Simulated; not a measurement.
# PdTl2I6, PBEsol +U: a self-consistent calculation at fixed positions

Program: an electronic-structure code (development build), plane waves with its own PAW datasets. The cell is a known structure type with other elements put in, at an estimated volume. It was generated, and needn't be a real material.

## Input

Lengths are in Å, energies in eV and positions fractional. Keys for the starting density, mixing and convergence are left out.

```yaml
crystal:
  lattice:
    - [0.0, 5.542482, 5.542482]
    - [5.542482, 0.0, 5.542482]
    - [5.542482, 5.542482, 0.0]
  atoms:
    - { symbol: Pd, position: [0.0, 0.0, 0.0], spin: 1.0 }
    - { symbol: Tl, position: [0.25, 0.25, 0.25] }
    - { symbol: Tl, position: [0.75, 0.75, 0.75] }
    - { symbol: I, position: [0.765, 0.235, 0.235] }
    - { symbol: I, position: [0.235, 0.765, 0.235] }
    - { symbol: I, position: [0.235, 0.765, 0.765] }
    - { symbol: I, position: [0.765, 0.235, 0.765] }
    - { symbol: I, position: [0.235, 0.235, 0.765] }
    - { symbol: I, position: [0.765, 0.765, 0.235] }
kpoints:
  mp_grid: { grid: [3, 3, 3], shift: [0.0, 0.0, 0.0] }
magnetization:
  spin_polarized: true
scf:
  occupations: { method: fermi_dirac }
hamiltonian:
  pseudopotentials: { kind: paw }
  xc: pbesol
  hubbard: { sites: [{ species: Pd, l: d, u_eff: 1.78 }], projectors: atomic }
basis:
  ecutwfc: 420
```

## Result

- Free energy: -74093.9383 eV per cell, -8232.6598 eV per atom (its zero depends on the PAW datasets)
- Energy extrapolated to zero smearing: -74093.9017 eV per cell
- Valence electrons: 146
- k-points at the start of the run: 4
- Spin: collinear, with every site's spin moment under 0.01 μB

Electrons near each atom are the smooth valence density's integral over a sphere (radii in Å: Pd 1.40, Tl 1.40, I 1.40). The spheres may overlap, only waves up to 11 Å⁻¹ are summed, and the values aren't ionic charges.

| Atom | Electrons |
|---|---|
| Pd 1 | 17.54 |
| Tl 2 | 11.07 |
| Tl 3 | 11.07 |
| I 4 | 15.06 |
| I 5 | 15.06 |
| I 6 | 15.06 |
| I 7 | 15.06 |
| I 8 | 15.06 |
| I 9 | 15.06 |

Eigenvalues of the Hubbard occupation matrices (spin up; spin down):

- Pd 1 4d: 0.87 0.87 1.00 1.00 1.00; 0.87 0.87 1.00 1.00 1.00

Long-wave Fourier components of the smooth valence density, as its integral over the cell times exp(-iG·r), in electrons:

| h k l | d, Å | Re | Im |
|---|---|---|---|
| 0 0 1 | 6.400 | 24.6 | 0.00 |
| 0 1 0 | 6.400 | 24.6 | 0.00 |
| 1 0 0 | 6.400 | 24.6 | 0.00 |
| 1 1 1 | 6.400 | 24.6 | 0.00 |
| 0 1 1 | 5.543 | 23.7 | 0.00 |
| 1 0 1 | 5.543 | 23.7 | 0.00 |
| 1 1 0 | 5.543 | 23.7 | 0.00 |
| 0 1 -1 | 3.919 | 7.14 | 0.00 |
| 1 0 -1 | 3.919 | 7.14 | 0.00 |
| 1 1 2 | 3.919 | 7.14 | 0.00 |
| 1 -1 0 | 3.919 | 7.14 | 0.00 |
| 1 2 1 | 3.919 | 7.14 | 0.00 |
| 2 1 1 | 3.919 | 7.14 | 0.00 |
| 0 1 2 | 3.342 | 10.5 | 0.00 |

This state isn't known to be the ground state.
